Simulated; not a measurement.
# V2F6, PBEsol +U: a self-consistent calculation at fixed positions

Program: an electronic-structure code (development build), plane waves with its own PAW datasets. The cell is a known structure type with other elements put in, at an estimated volume. It was generated, and needn't be a real material.

## Input

Lengths are in Å, energies in eV and positions fractional. Keys for the starting density, mixing and convergence are left out.

```yaml
crystal:
  lattice:
    - [3.88932464, 0.0, 0.0]
    - [0.0, 3.88932464, 0.0]
    - [0.0, 0.0, 7.77864927]
  atoms:
    - { symbol: V, position: [0.0, 0.0, 0.0], spin: 2.0 }
    - { symbol: V, position: [0.0, 0.0, 0.5], spin: 2.0 }
    - { symbol: F, position: [0.5, 0.0, 0.0] }
    - { symbol: F, position: [0.5, 0.0, 0.5] }
    - { symbol: F, position: [0.0, 0.5, 0.0] }
    - { symbol: F, position: [0.0, 0.5, 0.5] }
    - { symbol: F, position: [0.0, 0.0, 0.25] }
    - { symbol: F, position: [0.0, 0.0, 0.75] }
kpoints:
  mp_grid: { grid: [5, 5, 3], shift: [0.5, 0.5, 0.0] }
magnetization:
  spin_polarized: true
scf:
  occupations: { method: fermi_dirac }
hamiltonian:
  pseudopotentials: { kind: paw }
  xc: pbesol
  hubbard:
    projectors: all-electron-ortho-atomic
    sites: [{ species: V, l: d, u_eff: 2.48 }]
basis:
  ecutwfc: 420
```

## Result

- Free energy: -10576.1767 eV per cell, -1322.0221 eV per atom (its zero depends on the PAW datasets)
- Energy extrapolated to zero smearing: -10576.1750 eV per cell
- Valence electrons: 68
- k-points at the start of the run: 38 (the crystal's symmetry wasn't imposed)
- Spin: collinear
- Total spin moment of the cell: about 4.0 μB

Electrons near each atom are the smooth valence density's integral over a sphere (radii in Å: V 1.40, F 0.96). The spheres may overlap, only waves up to 11 Å⁻¹ are summed, and the values aren't ionic charges. The spin moments are the program's own, from other spheres that don't overlap.

| Atom | Electrons | Spin moment, μB |
|---|---|---|
| V 1 | 12.78 | 1.53 |
| V 2 | 12.78 | 1.53 |
| F 3 | 6.75 | 0.02 |
| F 4 | 6.75 | 0.02 |
| F 5 | 6.75 | 0.02 |
| F 6 | 6.75 | 0.02 |
| F 7 | 6.75 | 0.00 |
| F 8 | 6.75 | 0.00 |

Long-wave Fourier components of the smooth valence density, as the integral over the cell of the density times exp(-iG·r), in electrons:

| h k l | d, Å | Re | Im |
|---|---|---|---|
| 0 1 0 | 3.889 | 31.0 | 0.00 |
| 1 0 0 | 3.889 | 31.0 | 0.00 |
| 0 0 2 | 3.889 | 31.0 | 0.00 |
| 0 1 1 | 3.479 | -0.05 | 0.00 |
| 0 1 -1 | 3.479 | 0.05 | 0.00 |
| 1 1 0 | 2.750 | 4.87 | 0.00 |
| 1 -1 0 | 2.750 | 4.87 | 0.00 |
| 0 1 2 | 2.750 | 4.91 | 0.00 |
| 0 1 -2 | 2.750 | 4.91 | 0.00 |
| 1 0 2 | 2.750 | 4.82 | 0.00 |
| 1 0 -2 | 2.750 | 5.00 | 0.00 |
| 1 1 1 | 2.593 | 0.08 | 0.00 |
| 1 1 -1 | 2.593 | 0.11 | 0.00 |
| 1 -1 1 | 2.593 | -0.08 | 0.00 |

This state isn't known to be the ground state.
